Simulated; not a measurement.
# Au4Al4, r2SCAN: a self-consistent calculation at fixed positions

Program: an electronic-structure code (development build), plane waves with its own PAW datasets. The cell is a crystal's, with a point defect. It was generated, and needn't be a real material.

## Input

Lengths are in Å, energies in eV and positions fractional. Keys for the starting density, mixing and convergence are left out.

```yaml
crystal:
  lattice:
    - [-1.963299, 1.936406, 4.659457]
    - [3.850001, -0.091267, 0.006221]
    - [1.780765, 5.704837, -4.692598]
  atoms:
    - { symbol: Au, position: [0.168177, 0.104553, 0.943896] }
    - { symbol: Au, position: [0.671361, 0.129422, 0.441204] }
    - { symbol: Au, position: [0.31649, 0.873206, 0.546412] }
    - { symbol: Al, position: [0.828105, 0.871694, 0.061885] }
    - { symbol: Al, position: [0.030877, 0.349929, 0.333447] }
    - { symbol: Au, position: [0.537729, 0.366368, 0.843568] }
    - { symbol: Al, position: [0.472734, 0.648215, 0.172365] }
    - { symbol: Al, position: [0.974252, 0.643409, 0.666307] }
kpoints:
  mp_grid: { grid: [4, 5, 3], shift: [0.0, 0.0, 0.0] }
magnetization:
  spin_polarized: false
scf:
  occupations: { method: tetrahedron }
  lower_state_search: "off"
hamiltonian:
  pseudopotentials: { kind: paw }
  xc: r2scan
basis:
  ecutwfc: 500
```

## Result

- Free energy: -54809.1052 eV per cell, -6851.1381 eV per atom (its zero depends on the PAW datasets)
- Valence electrons: 88
- k-points at the start of the run: 31
- Spin: not polarised

Electrons near each atom are the smooth valence density's integral over a sphere (radii in Å: Au 1.40, Al 1.40). The spheres may overlap, only waves up to 11 Å⁻¹ are summed, and the values aren't ionic charges.

| Atom | Electrons |
|---|---|
| Au 1 | 18.52 |
| Au 2 | 18.60 |
| Au 3 | 18.60 |
| Al 4 | 2.87 |
| Al 5 | 2.52 |
| Au 6 | 18.29 |
| Al 7 | 2.23 |
| Al 8 | 2.47 |

Long-wave Fourier components of the smooth valence density, as its integral over the cell times exp(-iG·r), in electrons:

| h k l | d, Å | Re | Im |
|---|---|---|---|
| 0 0 1 | 7.088 | -5.94 | 16.2 |
| 1 0 0 | 4.806 | -18.8 | -9.26 |
| 1 0 -1 | 4.671 | -0.38 | -0.57 |
| 0 1 0 | 3.561 | 19.2 | -16.9 |
| 1 -1 -1 | 3.553 | 24.2 | -19.4 |
| 0 0 2 | 3.544 | 25.3 | 21.2 |
| 1 0 1 | 3.523 | 18.1 | -14.8 |
| 1 -1 0 | 3.439 | -6.14 | -16.7 |
| 1 0 -2 | 3.367 | 9.90 | -2.28 |
| 0 1 1 | 3.317 | -6.84 | -15.9 |
| 0 1 -1 | 3.062 | -14.7 | -7.43 |
| 1 -1 -2 | 2.966 | -18.7 | -10.8 |
| 1 -1 1 | 2.776 | 44.8 | 0.26 |
| 0 1 2 | 2.647 | 41.4 | -1.48 |

This state isn't known to be the ground state.
